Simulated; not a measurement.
# YGe2Al2, BLYP: a self-consistent calculation at fixed positions

Program: an electronic-structure code (development build), plane waves with its own PAW datasets. The cell is a slab in vacuum. It was generated, and needn't be a real material.

## Input

Lengths are in Å, energies in eV and positions fractional. Keys for the starting density, mixing and convergence are left out.

```yaml
crystal:
  lattice:
    - [6.661306, 0.0, 0.0]
    - [0.036375, 4.150486, 0.0]
    - [0.0, 0.0, 19.42291995]
  atoms:
    - { symbol: "Y", position: [0.01641, 0.908564, 0.4376273] }
    - { symbol: Ge, position: [0.273621, 0.896668, 0.5623727] }
    - { symbol: Ge, position: [0.740237, 0.433782, 0.50786643] }
    - { symbol: Al, position: [0.634799, 0.866821, 0.56134938] }
    - { symbol: Al, position: [0.370742, 0.505297, 0.49236972] }
kpoints:
  mp_grid: { grid: [3, 4, 1], shift: [0.5, 0.0, 0.0] }
magnetization:
  spin_polarized: false
scf:
  occupations: { method: fermi_dirac }
  lower_state_search: "off"
hamiltonian:
  pseudopotentials: { kind: paw }
  xc: blyp
efield:
  axis: 3
  dipole_correction: true
basis:
  ecutwfc: 420
```

## Result

- Free energy: -13550.5998 eV per cell, -2710.1200 eV per atom (its zero depends on the PAW datasets)
- Energy extrapolated to zero smearing: -13550.5231 eV per cell
- Valence electrons: 45
- k-points at the start of the run: 7
- Spin: not polarised

Electrons near each atom are the smooth valence density's integral over a sphere (radii in Å: Y 1.40, Ge 1.40, Al 1.40). The spheres may overlap, only waves up to 11 Å⁻¹ are summed, and the values aren't ionic charges.

| Atom | Electrons |
|---|---|
| Y 1 | 8.76 |
| Ge 2 | 13.07 |
| Ge 3 | 13.21 |
| Al 4 | 2.27 |
| Al 5 | 2.24 |

Long-wave Fourier components of the smooth valence density, as its integral over the cell times exp(-iG·r), in electrons:

| h k l | d, Å | Re | Im |
|---|---|---|---|
| 0 0 1 | 19.423 | -42.1 | 2.88 |
| 0 0 2 | 9.711 | 34.4 | -5.33 |
| 1 0 0 | 6.661 | 3.36 | -0.90 |
| 0 0 3 | 6.474 | -24.1 | 6.97 |
| 1 0 1 | 6.301 | 0.25 | -4.49 |
| 1 0 -1 | 6.301 | -6.11 | 4.37 |
| 1 0 2 | 5.493 | -3.94 | 10.5 |
| 1 0 -2 | 5.493 | 7.50 | -5.09 |
| 0 0 4 | 4.856 | 13.7 | -7.61 |
| 1 0 3 | 4.643 | 6.86 | -15.7 |
| 1 0 -3 | 4.643 | -7.34 | 3.06 |
| 0 1 0 | 4.151 | 3.79 | 6.93 |
| 0 1 1 | 4.059 | -3.95 | -4.84 |
| 0 1 -1 | 4.059 | -1.33 | -7.19 |

This state isn't known to be the ground state.
